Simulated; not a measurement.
# FeO3Ba, LDA with spin-orbit coupling: a self-consistent calculation at fixed positions

Program: an electronic-structure code (development build), plane waves with its own PAW datasets. The cell is strained, with displaced atoms. It was generated, and needn't be a real material.

## Input

Lengths are in Å, energies in eV and positions fractional. Keys for the starting density, mixing and convergence are left out.

```yaml
crystal:
  lattice:
    - [4.036266, 0.034677, 0.026141]
    - [0.034677, 4.166466, 0.130473]
    - [0.026141, 0.130473, 4.094809]
  atoms:
    - { symbol: Fe, position: [0.472427, 0.499511, 0.492308], spin: 4, spin_axis: [0.52656, 0.10529, -0.8436] }
    - { symbol: O, position: [0.491067, 0.534295, 0.008261] }
    - { symbol: O, position: [0.004647, 0.513629, 0.516902] }
    - { symbol: O, position: [0.504815, 0.989388, 0.503124] }
    - { symbol: Ba, position: [0.006504, 0.003418, 0.989366] }
kpoints:
  mp_grid: { grid: [5, 4, 5], shift: [0.0, 0.5, 0.5] }
magnetization:
  noncollinear: true
  spin_orbit: true
scf:
  occupations: { method: gaussian, width: 0.0192 }
hamiltonian:
  pseudopotentials: { kind: paw_fr }
  xc: lda
basis:
  ecutwfc: 420
```

## Result

- Free energy: -11871.6527 eV per cell, -2374.3305 eV per atom (its zero depends on the PAW datasets)
- Energy extrapolated to zero smearing: -11871.6526 eV per cell
- Valence electrons: 44
- k-points at the start of the run: 100
- Spin: spinor wavefunctions
- Total spin moment of the cell: about (0.2, -0.1, -3.9) μB

Electrons near each atom are the smooth valence density's integral over a sphere (radii in Å: Fe 1.40, O 0.95, Ba 1.40). The spheres may overlap, only waves up to 11 Å⁻¹ are summed, and the values aren't ionic charges. The spin moments are the program's own, under a smooth weight round each atom that overlaps its neighbours', so an atom can show some of a neighbour's spin and they needn't add up to the total.

| Atom | Electrons | Spin moment (x, y, z), μB |
|---|---|---|
| Fe 1 | 15.79 | 0.17, -0.11, -3.00 |
| O 2 | 5.53 | 0.02, -0.01, -0.38 |
| O 3 | 5.55 | 0.02, -0.02, -0.44 |
| O 4 | 5.52 | 0.02, -0.01, -0.36 |
| Ba 5 | 7.37 | 0.00, 0.00, -0.01 |

Long-wave Fourier components of the smooth valence density, as its integral over the cell times exp(-iG·r), in electrons:

| h k l | d, Å | Re | Im |
|---|---|---|---|
| 0 1 0 | 4.160 | -12.5 | 1.76 |
| 0 0 1 | 4.088 | -12.6 | 0.11 |
| 1 0 0 | 4.036 | -12.4 | -2.73 |
| 0 1 1 | 3.012 | 10.2 | 0.87 |
| 1 1 0 | 2.920 | 9.67 | 1.40 |
| 1 0 1 | 2.890 | 9.55 | 2.89 |
| 1 -1 0 | 2.873 | 9.43 | 3.15 |
| 1 0 -1 | 2.855 | 9.60 | 0.18 |
| 0 1 -1 | 2.828 | 9.59 | -0.35 |
| 1 1 1 | 2.438 | 3.67 | -3.77 |
| 1 -1 -1 | 2.390 | 3.19 | 0.13 |
| 1 1 -1 | 2.319 | 3.08 | -1.67 |
| 1 -1 1 | 2.313 | 3.12 | -1.81 |
| 0 2 0 | 2.080 | 18.8 | -1.40 |

This state isn't known to be the ground state.
